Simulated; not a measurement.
# Si4Mo2Tl4C4, PBE: a self-consistent calculation at fixed positions

Program: an electronic-structure code (development build), plane waves with its own PAW datasets. The cell is a stack of two films. It was generated, and needn't be a real material.

## Input

Lengths are in Å, energies in eV and positions fractional. Keys for the starting density, mixing and convergence are left out.

```yaml
crystal:
  lattice:
    - [3.714715, 0.083746, -0.050925]
    - [-0.970595, -4.324211, 0.05674]
    - [-0.274772, -0.206199, 20.836146]
  atoms:
    - { symbol: Si, position: [0.264865, 0.959177, 0.081737] }
    - { symbol: Si, position: [0.567987, 0.522029, 0.199903] }
    - { symbol: Si, position: [0.809393, 0.0565, 0.050452] }
    - { symbol: Si, position: [0.117736, 0.71857, 0.156887] }
    - { symbol: Mo, position: [0.548777, 0.565836, 0.065076] }
    - { symbol: Mo, position: [0.818362, 0.11098, 0.172455] }
    - { symbol: Tl, position: [0.307128, 0.867722, 0.29199] }
    - { symbol: Tl, position: [0.241723, 0.849906, 0.478725] }
    - { symbol: Tl, position: [0.230493, 0.830496, 0.667211] }
    - { symbol: Tl, position: [0.253625, 0.844382, 0.857857] }
    - { symbol: C, position: [0.794316, 0.382653, 0.375755] }
    - { symbol: C, position: [0.766333, 0.293435, 0.57793] }
    - { symbol: C, position: [0.766967, 0.312481, 0.757469] }
    - { symbol: C, position: [0.784332, 0.386135, 0.961531] }
kpoints:
  mp_grid: { grid: [5, 4, 1], shift: [0.5, 0.0, 0.5] }
magnetization:
  spin_polarized: false
scf:
  occupations: { method: cold, width: 0.0213 }
  lower_state_search: "off"
hamiltonian:
  pseudopotentials: { kind: paw }
  xc: pbe
basis:
  ecutwfc: 420
```

## Result

- Free energy: -59203.6214 eV per cell, -4228.8301 eV per atom (its zero depends on the PAW datasets)
- Energy extrapolated to zero smearing: -59203.6214 eV per cell
- Valence electrons: 112
- k-points at the start of the run: 11
- Spin: not polarised

Electrons near each atom are the smooth valence density's integral over a sphere (radii in Å: Si 1.40, Mo 1.40, Tl 1.40, C 1.06). The spheres may overlap, only waves up to 11 Å⁻¹ are summed, and the values aren't ionic charges.

| Atom | Electrons |
|---|---|
| Si 1 | 5.04 |
| Si 2 | 3.94 |
| Si 3 | 4.58 |
| Si 4 | 4.65 |
| Mo 5 | 12.98 |
| Mo 6 | 13.00 |
| Tl 7 | 11.21 |
| Tl 8 | 11.09 |
| Tl 9 | 11.07 |
| Tl 10 | 11.08 |
| C 11 | 2.95 |
| C 12 | 2.94 |
| C 13 | 2.95 |
| C 14 | 3.10 |

Long-wave Fourier components of the smooth valence density, as its integral over the cell times exp(-iG·r), in electrons:

| h k l | d, Å | Re | Im |
|---|---|---|---|
| 0 0 1 | 20.827 | 12.9 | -16.8 |
| 0 0 2 | 10.414 | -3.73 | -17.7 |
| 0 0 3 | 6.942 | -8.58 | -6.49 |
| 0 0 4 | 5.207 | -6.29 | -1.16 |
| 0 1 0 | 4.301 | 14.9 | 20.2 |
| 0 1 1 | 4.228 | -12.1 | -6.52 |
| 0 1 -1 | 4.196 | -3.72 | -2.64 |
| 0 0 5 | 4.165 | -14.0 | -17.1 |
| 0 1 2 | 4.003 | -16.0 | 2.08 |
| 0 1 -2 | 3.948 | -5.63 | -1.61 |
| 0 1 3 | 3.688 | -10.9 | 11.5 |
| 0 1 -3 | 3.625 | -10.2 | -6.76 |
| 1 0 0 | 3.606 | -4.45 | -11.2 |
| 1 0 -1 | 3.566 | -15.9 | 9.71 |

This state isn't known to be the ground state.
